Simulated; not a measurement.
# Br4Cu4Se3SHg4, PBE: a self-consistent calculation at fixed positions

Program: an electronic-structure code (development build), plane waves with its own PAW datasets. The cell is a crystal's, with a point defect. It was generated, and needn't be a real material.

## Input

Lengths are in Å, energies in eV and positions fractional. Keys for the starting density, mixing and convergence are left out.

```yaml
crystal:
  lattice:
    - [10.244785, -0.043574, -0.06378]
    - [-0.018419, 4.181108, 0.05432]
    - [-0.057871, 0.116602, 9.181577]
  atoms:
    - { symbol: Br, position: [0.26515, 0.022643, 0.44922] }
    - { symbol: Br, position: [0.756458, 0.968715, 0.542209] }
    - { symbol: Cu, position: [0.089526, 0.053492, 0.198427] }
    - { symbol: Cu, position: [0.418659, 0.970966, 0.192836] }
    - { symbol: Cu, position: [0.580923, 0.998539, 0.771] }
    - { symbol: Cu, position: [0.899888, 0.946926, 0.796714] }
    - { symbol: Br, position: [0.26383, 0.109456, 0.032771] }
    - { symbol: Br, position: [0.74791, 0.040433, 0.984668] }
    - { symbol: Se, position: [0.992925, 0.442376, 0.792126] }
    - { symbol: Se, position: [0.496634, 0.513227, 0.778116] }
    - { symbol: S, position: [0.516411, 0.49995, 0.225975] }
    - { symbol: Se, position: [0.015678, 0.504888, 0.229773] }
    - { symbol: Hg, position: [0.256092, 0.461951, 0.777019] }
    - { symbol: Hg, position: [0.73928, 0.501196, 0.232169] }
    - { symbol: Hg, position: [0.004063, 0.505248, 0.517568] }
    - { symbol: Hg, position: [0.505741, 0.494382, 0.517448] }
kpoints:
  mp_grid: { grid: [2, 4, 2], shift: [0.0, 0.5, 0.5] }
magnetization:
  spin_polarized: false
scf:
  occupations: { method: fermi_dirac }
  lower_state_search: "off"
hamiltonian:
  pseudopotentials: { kind: paw }
  xc: pbe
basis:
  ecutwfc: 420
```

## Result

- Free energy: -110198.9357 eV per cell, -6887.4335 eV per atom (its zero depends on the PAW datasets)
- Energy extrapolated to zero smearing: -110198.9338 eV per cell
- Valence electrons: 238
- k-points at the start of the run: 8
- Spin: not polarised

Electrons near each atom are the smooth valence density's integral over a sphere (radii in Å: Br 1.40, Cu 1.40, Se 1.40, S 1.32, Hg 1.40). The spheres may overlap, only waves up to 11 Å⁻¹ are summed, and the values aren't ionic charges.

| Atom | Electrons |
|---|---|
| Br 1 | 6.02 |
| Br 2 | 6.04 |
| Cu 3 | 18.85 |
| Cu 4 | 18.65 |
| Cu 5 | 18.64 |
| Cu 6 | 18.67 |
| Br 7 | 6.28 |
| Br 8 | 6.12 |
| Se 9 | 15.12 |
| Se 10 | 15.35 |
| S 11 | 5.42 |
| Se 12 | 15.25 |
| Hg 13 | 18.57 |
| Hg 14 | 18.58 |
| Hg 15 | 18.53 |
| Hg 16 | 18.55 |

Long-wave Fourier components of the smooth valence density, as its integral over the cell times exp(-iG·r), in electrons:

| h k l | d, Å | Re | Im |
|---|---|---|---|
| 1 0 0 | 10.244 | 5.07 | 0.61 |
| 0 0 1 | 9.179 | -2.39 | 13.2 |
| 1 0 -1 | 6.878 | 10.1 | 7.18 |
| 1 0 1 | 6.794 | -3.55 | -13.3 |
| 2 0 0 | 5.122 | 55.5 | -1.74 |
| 0 0 2 | 4.589 | -79.1 | -6.55 |
| 2 0 -1 | 4.496 | -10.3 | -7.48 |
| 2 0 1 | 4.449 | -29.9 | 15.9 |
| 1 0 -2 | 4.208 | 3.17 | -6.31 |
| 0 1 0 | 4.180 | -22.8 | -7.23 |
| 1 0 2 | 4.169 | -11.7 | 2.60 |
| 1 -1 0 | 3.882 | 1.09 | 8.29 |
| 1 1 0 | 3.859 | -20.5 | -4.74 |
| 0 1 1 | 3.841 | 32.9 | -13.7 |

This state isn't known to be the ground state.
